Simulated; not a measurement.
# Cu3Zn2Sn2S8, PBE +U: a self-consistent calculation at fixed positions

Program: an electronic-structure code (development build), plane waves with its own PAW datasets. The cell is a crystal's, with a point defect. It was generated, and needn't be a real material.

## Input

Lengths are in Å, energies in eV and positions fractional. Keys for the starting density, mixing and convergence are left out.

```yaml
crystal:
  lattice:
    - [-2.68492, 7.974149, 5.294083]
    - [5.346313, 0.002473, -0.015501]
    - [2.689867, 2.703611, -5.360066]
  atoms:
    - { symbol: Cu, position: [0.994977, 0.997338, 0.99754], spin: 1.0 }
    - { symbol: Cu, position: [0.516166, 0.024115, 0.499474], spin: 1.0 }
    - { symbol: Cu, position: [0.869415, 0.2744, 0.381086], spin: 1.0 }
    - { symbol: Zn, position: [0.113058, 0.761382, 0.639003] }
    - { symbol: Zn, position: [0.656554, 0.780673, 0.160978] }
    - { symbol: Sn, position: [0.255639, 0.512607, 0.24474] }
    - { symbol: Sn, position: [0.754809, 0.482434, 0.796085] }
    - { symbol: S, position: [0.14634, 0.869782, 0.935058] }
    - { symbol: S, position: [0.666846, 0.834795, 0.431191] }
    - { symbol: S, position: [0.042872, 0.110995, 0.314486] }
    - { symbol: S, position: [0.579594, 0.108483, 0.815086] }
    - { symbol: S, position: [0.442663, 0.33859, 0.170024] }
    - { symbol: S, position: [0.952401, 0.351257, 0.674557] }
    - { symbol: S, position: [0.299274, 0.658829, 0.547511] }
    - { symbol: S, position: [0.827302, 0.657848, 0.081065] }
kpoints:
  mp_grid: { grid: [2, 4, 3], shift: [0.5, 0.5, 0.5] }
magnetization:
  spin_polarized: true
scf:
  occupations: { method: gaussian, width: 0.0697 }
hamiltonian:
  pseudopotentials: { kind: paw }
  xc: pbe
  hubbard:
    sites: [{ species: Cu, l: d, u_eff: 2.35 }]
    projectors: all-electron-ortho-atomic
total_charge: 1
basis:
  ecutwfc: 420
```

## Result

- Free energy: -45787.5195 eV per cell, -3052.5013 eV per atom (its zero depends on the PAW datasets)
- Energy extrapolated to zero smearing: -45787.5062 eV per cell
- Valence electrons: 156
- k-points at the start of the run: 12
- Spin: collinear
- Total spin moment of the cell: about 0.6 μB

Electrons near each atom are the smooth valence density's integral over a sphere (radii in Å: Cu 1.40, Zn 1.40, Sn 1.40, S 1.32). The spheres may overlap, only waves up to 11 Å⁻¹ are summed, and the values aren't ionic charges. The spin moments are the program's own, from other spheres that don't overlap.

| Atom | Electrons | Spin moment, μB |
|---|---|---|
| Cu 1 | 19.38 | 0.04 |
| Cu 2 | 18.78 | 0.07 |
| Cu 3 | 18.86 | 0.02 |
| Zn 4 | 11.64 | 0.01 |
| Zn 5 | 11.97 | 0.00 |
| Sn 6 | 12.26 | 0.00 |
| Sn 7 | 12.41 | 0.00 |
| S 8 | 5.63 | 0.03 |
| S 9 | 5.73 | 0.01 |
| S 10 | 5.37 | 0.02 |
| S 11 | 5.46 | 0.01 |
| S 12 | 5.18 | 0.06 |
| S 13 | 5.52 | 0.01 |
| S 14 | 5.31 | 0.08 |
| S 15 | 5.68 | 0.01 |

Long-wave Fourier components of the smooth valence density, as its integral over the cell times exp(-iG·r), in electrons:

| h k l | d, Å | Re | Im |
|---|---|---|---|
| 1 0 0 | 9.502 | 16.9 | 18.7 |
| 0 0 1 | 5.954 | -10.6 | -14.0 |
| 1 0 -1 | 5.335 | 18.4 | -2.48 |
| 1 0 1 | 4.798 | 17.8 | 6.09 |
| 1 -1 -1 | 4.791 | 15.2 | 1.65 |
| 0 1 0 | 4.769 | 14.4 | 2.13 |
| 2 0 0 | 4.751 | 11.9 | -5.83 |
| 0 1 1 | 4.677 | -7.47 | 14.2 |
| 1 -1 0 | 4.664 | -14.3 | 7.87 |
| 2 -1 -1 | 3.966 | 11.4 | -7.93 |
| 1 1 0 | 3.949 | 10.3 | -3.83 |
| 2 0 -1 | 3.947 | -16.5 | -11.2 |
| 1 1 1 | 3.779 | 16.8 | 8.08 |
| 2 -1 0 | 3.776 | 16.8 | -4.00 |

This state isn't known to be the ground state.
